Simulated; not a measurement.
# C5ONH9, PBE: a self-consistent calculation at fixed positions

Program: an electronic-structure code (development build), plane waves with its own PAW datasets. The system is an isolated atom, molecule or cluster in a periodic box.

## Input

Lengths are in Å, energies in eV and positions fractional. Keys for the starting density, mixing and convergence are left out.

```yaml
crystal:
  lattice:
    - [12.660802, 0.0, 0.0]
    - [0.0, 11.187981, 0.0]
    - [0.0, 0.0, 11.629813]
  atoms:
    - { symbol: C, position: [0.344741182, 0.563410587, 0.59913935] }
    - { symbol: O, position: [0.326093749, 0.473617138, 0.51903358] }
    - { symbol: C, position: [0.406449174, 0.397364717, 0.535617935] }
    - { symbol: C, position: [0.50919375, 0.433049687, 0.479862968] }
    - { symbol: C, position: [0.511755869, 0.467049742, 0.384912543] }
    - { symbol: "N", position: [0.618352383, 0.504350005, 0.339380328] }
    - { symbol: C, position: [0.64264606, 0.61361721, 0.340814054] }
    - { symbol: H, position: [0.281881475, 0.633600993, 0.601878978] }
    - { symbol: H, position: [0.337533659, 0.530628695, 0.693129579] }
    - { symbol: H, position: [0.421328185, 0.598336027, 0.594603888] }
    - { symbol: H, position: [0.41099029, 0.356451015, 0.620564626] }
    - { symbol: H, position: [0.381819341, 0.318989245, 0.480188133] }
    - { symbol: H, position: [0.574575375, 0.43237014, 0.548654544] }
    - { symbol: H, position: [0.441054571, 0.468139627, 0.326114562] }
    - { symbol: H, position: [0.718118525, 0.654507712, 0.306870421] }
    - { symbol: H, position: [0.596454414, 0.681010755, 0.382979013] }
kpoints:
  mp_grid: { grid: [1, 1, 1], shift: [0.0, 0.0, 0.0] }
magnetization:
  spin_polarized: false
scf:
  occupations: { method: gaussian, width: 0.1515 }
  lower_state_search: "off"
hamiltonian:
  pseudopotentials: { kind: paw }
  xc: pbe
basis:
  ecutwfc: 420
```

## Result

- Free energy: -2345.5079 eV per cell, -146.5942 eV per atom (its zero depends on the PAW datasets)
- Energy extrapolated to zero smearing: -2345.5079 eV per cell
- Valence electrons: 40
- k-points at the start of the run: 1
- Spin: not polarised

Electrons near each atom are the smooth valence density's integral over a sphere (radii in Å: C 1.06, O 0.95, N 1.02, H 0.66). The spheres may overlap, only waves up to 11 Å⁻¹ are summed, and the values aren't ionic charges.

| Atom | Electrons |
|---|---|
| C 1 | 4.82 |
| O 2 | 6.08 |
| C 3 | 5.03 |
| C 4 | 5.00 |
| C 5 | 4.96 |
| N 6 | 5.34 |
| C 7 | 4.78 |
| H 8 | 0.85 |
| H 9 | 0.82 |
| H 10 | 0.94 |
| H 11 | 0.89 |
| H 12 | 0.85 |
| H 13 | 0.80 |
| H 14 | 0.82 |
| H 15 | 0.83 |
| H 16 | 0.90 |

Long-wave Fourier components of the smooth valence density, as its integral over the cell times exp(-iG·r), in electrons:

| h k l | d, Å | Re | Im |
|---|---|---|---|
| 1 0 0 | 12.661 | -27.7 | -5.54 |
| 0 0 1 | 11.630 | -30.1 | -6.25 |
| 0 1 0 | 11.188 | -33.7 | -0.73 |
| 1 0 1 | 8.565 | 31.9 | 12.8 |
| 1 0 -1 | 8.565 | 10.1 | 1.99 |
| 1 1 0 | 8.384 | 19.7 | 7.54 |
| 1 -1 0 | 8.384 | 27.0 | 2.79 |
| 0 1 1 | 8.063 | 27.3 | 7.82 |
| 0 1 -1 | 8.063 | 23.5 | -2.69 |
| 1 1 1 | 6.801 | -25.2 | -11.0 |
| 1 1 -1 | 6.801 | -5.34 | -8.12 |
| 1 -1 1 | 6.801 | -28.0 | -11.6 |
| 1 -1 -1 | 6.801 | -12.3 | 4.70 |
| 2 0 0 | 6.330 | 3.70 | 4.36 |

This state isn't known to be the ground state.
